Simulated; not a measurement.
# Sn4Se4, r2SCAN0: a self-consistent calculation at fixed positions

Program: an electronic-structure code (development build), plane waves with its own PAW datasets. The cell is strained, with displaced atoms. It was generated, and needn't be a real material.

## Input

Lengths are in Å, energies in eV and positions fractional. Keys for the starting density, mixing and convergence are left out.

```yaml
crystal:
  lattice:
    - [4.544694, 0.07683, 0.1349]
    - [0.199309, 12.055849, 0.210494]
    - [0.126733, 0.076229, 4.347708]
  atoms:
    - { symbol: Sn, position: [0.079535, 0.102887, 0.198298] }
    - { symbol: Sn, position: [0.832654, 0.905628, 0.81719] }
    - { symbol: Sn, position: [0.628369, 0.38107, 0.714183] }
    - { symbol: Sn, position: [0.40005, 0.60643, 0.218951] }
    - { symbol: Se, position: [0.43285, 0.859404, 0.219572] }
    - { symbol: Se, position: [0.5115, 0.139489, 0.749559] }
    - { symbol: Se, position: [0.918024, 0.635991, 0.764236] }
    - { symbol: Se, position: [0.054205, 0.337361, 0.146074] }
kpoints:
  mp_grid: { grid: [2, 1, 3], shift: [0, 0, 0] }
magnetization:
  spin_polarized: false
scf:
  occupations: { method: fermi_dirac }
hamiltonian:
  pseudopotentials: { kind: paw }
  xc: r2scan0
basis:
  ecutwfc: 500
```

## Result

The hybrid ran on the mesh above. Its free energy and density were then corrected to a 4×2×4 mesh, by adding the change that an r2SCAN run showed between the two meshes.

- Free energy: -46065.6709 eV per cell, -5758.2089 eV per atom (its zero depends on the PAW datasets)
- Valence electrons: 120
- k-points at the start of the run: 4
- Spin: not polarised

Electrons near each atom are the smooth valence density's integral over a sphere (radii in Å: Sn 1.40, Se 1.40). The spheres may overlap, only waves up to 11 Å⁻¹ are summed, and the values aren't ionic charges.

| Atom | Electrons |
|---|---|
| Sn 1 | 11.98 |
| Sn 2 | 12.03 |
| Sn 3 | 11.92 |
| Sn 4 | 11.88 |
| Se 5 | 15.01 |
| Se 6 | 14.96 |
| Se 7 | 14.89 |
| Se 8 | 14.94 |

Long-wave Fourier components of the smooth valence density, as its integral over the cell times exp(-iG·r), in electrons:

| h k l | d, Å | Re | Im |
|---|---|---|---|
| 0 1 0 | 12.046 | 2.96 | -2.82 |
| 0 2 0 | 6.023 | -2.63 | -1.61 |
| 1 0 0 | 4.537 | -2.53 | 3.16 |
| 0 0 1 | 4.340 | 18.8 | 2.52 |
| 1 1 0 | 4.291 | -9.62 | -5.97 |
| 1 -1 0 | 4.202 | -3.82 | 1.94 |
| 0 1 1 | 4.128 | 5.91 | -3.15 |
| 0 1 -1 | 4.040 | -0.35 | 1.52 |
| 0 3 0 | 4.015 | 5.75 | 7.45 |
| 1 2 0 | 3.681 | -9.02 | 0.96 |
| 0 2 1 | 3.579 | 8.53 | 6.81 |
| 1 -2 0 | 3.570 | 7.72 | 4.77 |
| 0 2 -1 | 3.466 | -11.6 | 2.39 |
| 1 0 1 | 3.231 | -25.9 | -5.36 |

This state isn't known to be the ground state.
